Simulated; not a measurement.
# Ca6Mo2Sn7, r2SCAN: a self-consistent calculation at fixed positions

Program: an electronic-structure code (development build), plane waves with its own PAW datasets. The cell is a known structure type with other elements put in, at an estimated volume. It was generated, and needn't be a real material.

## Input

Lengths are in Å, energies in eV and positions fractional. Keys for the starting density, mixing and convergence are left out.

```yaml
crystal:
  lattice:
    - [0.0, 4.57936, 0.0]
    - [7.152491, -2.28968, 0.0]
    - [0.86167, 0.0, -12.387721]
  atoms:
    - { symbol: Ca, position: [0.63732, 0.27464, 0.99687] }
    - { symbol: Ca, position: [0.36268, 0.72536, 0.00313] }
    - { symbol: Ca, position: [0.46213, 0.92426, 0.70062] }
    - { symbol: Ca, position: [0.53787, 0.07574, 0.29938] }
    - { symbol: Ca, position: [0.19481, 0.38962, 0.70687] }
    - { symbol: Ca, position: [0.80519, 0.61038, 0.29313] }
    - { symbol: Mo, position: [0.83052, 0.66104, 0.61118] }
    - { symbol: Mo, position: [0.16948, 0.33896, 0.38882] }
    - { symbol: Sn, position: [0.81799, 0.63598, 0.82444] }
    - { symbol: Sn, position: [0.18201, 0.36402, 0.17556] }
    - { symbol: Sn, position: [0.01039, 0.02078, 0.88194] }
    - { symbol: Sn, position: [0.98961, 0.97922, 0.11806] }
    - { symbol: Sn, position: [0.65953, 0.31906, 0.51844] }
    - { symbol: Sn, position: [0.34047, 0.68094, 0.48156] }
    - { symbol: Sn, position: [0.0, 0.0, 0.5] }
kpoints:
  mp_grid: { grid: [4, 3, 2], shift: [0.5, 0.5, 0.5] }
magnetization:
  spin_polarized: false
scf:
  occupations: { method: fermi_dirac }
  lower_state_search: "off"
hamiltonian:
  pseudopotentials: { kind: paw }
  xc: r2scan
basis:
  ecutwfc: 500
```

## Result

- Free energy: -63140.9071 eV per cell, -4209.3938 eV per atom (its zero depends on the PAW datasets)
- Energy extrapolated to zero smearing: -63140.7384 eV per cell
- Valence electrons: 186
- k-points at the start of the run: 12
- Spin: not polarised

Electrons near each atom are the smooth valence density's integral over a sphere (radii in Å: Ca 1.40, Mo 1.40, Sn 1.40). The spheres may overlap, only waves up to 11 Å⁻¹ are summed, and the values aren't ionic charges.

| Atom | Electrons |
|---|---|
| Ca 1 | 8.39 |
| Ca 2 | 8.39 |
| Ca 3 | 8.43 |
| Ca 4 | 8.43 |
| Ca 5 | 8.42 |
| Ca 6 | 8.42 |
| Mo 7 | 12.71 |
| Mo 8 | 12.71 |
| Sn 9 | 12.45 |
| Sn 10 | 12.45 |
| Sn 11 | 12.35 |
| Sn 12 | 12.35 |
| Sn 13 | 12.40 |
| Sn 14 | 12.40 |
| Sn 15 | 12.37 |

Long-wave Fourier components of the smooth valence density, as its integral over the cell times exp(-iG·r), in electrons:

| h k l | d, Å | Re | Im |
|---|---|---|---|
| 0 0 1 | 12.388 | -20.7 | 0.00 |
| 0 1 0 | 7.135 | -3.54 | 0.00 |
| 0 1 1 | 6.377 | -6.94 | 0.00 |
| 0 0 2 | 6.194 | 16.2 | 0.00 |
| 0 1 -1 | 6.005 | 36.1 | 0.00 |
| 0 1 2 | 4.847 | 10.2 | 0.00 |
| 0 1 -2 | 4.525 | 4.34 | 0.00 |
| 1 0 0 | 4.360 | 20.7 | 0.00 |
| 1 -1 0 | 4.360 | 20.7 | 0.00 |
| 1 0 1 | 4.141 | -7.71 | 0.00 |
| 1 -1 -1 | 4.141 | -7.71 | 0.00 |
| 0 0 3 | 4.129 | -16.9 | 0.00 |
| 1 0 -1 | 4.086 | 19.5 | 0.00 |
| 1 -1 1 | 4.086 | 19.5 | 0.00 |

This state isn't known to be the ground state.
